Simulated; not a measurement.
# Se4Nb2Na2, r2SCAN with spin-orbit coupling: a self-consistent calculation at fixed positions

Program: an electronic-structure code (development build), plane waves with its own PAW datasets. The cell matches entry 1538426 of the Crystallography Open Database, at 1.009 times its volume per atom.

## Input

Lengths are in Å, energies in eV and positions fractional. Keys for the starting density, mixing and convergence are left out.

```yaml
crystal:
  lattice:
    - [1.743066, 3.019074, 0.0]
    - [-1.743066, 3.019074, 0.0]
    - [0.0, 0.0, 15.410786]
  atoms:
    - { symbol: Se, position: [0.3333, 0.3334, 0.141] }
    - { symbol: Se, position: [0.6666, 0.6667, 0.641] }
    - { symbol: Se, position: [0.3333, 0.3334, 0.359] }
    - { symbol: Se, position: [0.6667, 0.6667, 0.859] }
    - { symbol: Nb, position: [0.0, 0.0, 0.25], spin: 1, spin_axis: [0.0, 0.0, 1.0] }
    - { symbol: Nb, position: [0.0, 0.0, 0.75], spin: 1, spin_axis: [0.0, 0.0, 1.0] }
    - { symbol: Na, position: [0.0, 0.0, 0.0] }
    - { symbol: Na, position: [0.0, 0.0, 0.5] }
kpoints:
  mp_grid: { grid: [6, 6, 2], shift: [0.0, 0.0, 0.0] }
magnetization:
  noncollinear: true
  spin_orbit: true
scf:
  occupations: { method: fermi_dirac, width: 0.0209 }
hamiltonian:
  pseudopotentials: { kind: paw_fr }
  xc: r2scan
basis:
  ecutwfc: 500
```

## Result

- Free energy: -34002.4135 eV per cell, -4250.3017 eV per atom (its zero depends on the PAW datasets)
- Energy extrapolated to zero smearing: -34002.4135 eV per cell
- Valence electrons: 108
- k-points at the start of the run: 42
- Spin: spinor wavefunctions, with every site's spin moment under 0.01 μB

Electrons near each atom are the smooth valence density's integral over a sphere (radii in Å: Se 1.40, Nb 1.40, Na 1.40). The spheres may overlap, only waves up to 11 Å⁻¹ are summed, and the values aren't ionic charges.

| Atom | Electrons |
|---|---|
| Se 1 | 15.25 |
| Se 2 | 15.25 |
| Se 3 | 15.25 |
| Se 4 | 15.25 |
| Nb 5 | 11.35 |
| Nb 6 | 11.35 |
| Na 7 | 8.25 |
| Na 8 | 8.25 |

Long-wave Fourier components of the smooth valence density, as the integral over the cell of the density times exp(-iG·r), in electrons:

| h k l | d, Å | Re | Im |
|---|---|---|---|
| 0 0 2 | 7.705 | -18.4 | 0.00 |
| 0 0 4 | 3.853 | -14.8 | 0.00 |
| 0 1 0 | 3.019 | 4.99 | 0.01 |
| 1 1 0 | 3.019 | 5.00 | 0.00 |
| 1 0 0 | 3.019 | 5.00 | 0.00 |
| 0 1 1 | 2.963 | -29.0 | 0.01 |
| 0 1 -1 | 2.963 | 29.0 | -0.01 |
| 1 1 1 | 2.963 | 29.0 | 0.00 |
| 1 1 -1 | 2.963 | -29.0 | 0.01 |
| 1 0 1 | 2.963 | -29.0 | 0.00 |
| 1 0 -1 | 2.963 | 29.0 | 0.01 |
| 0 1 2 | 2.811 | 4.65 | 0.00 |
| 0 1 -2 | 2.811 | 4.65 | 0.00 |
| 1 1 2 | 2.811 | 4.65 | -0.01 |

This state isn't known to be the ground state.
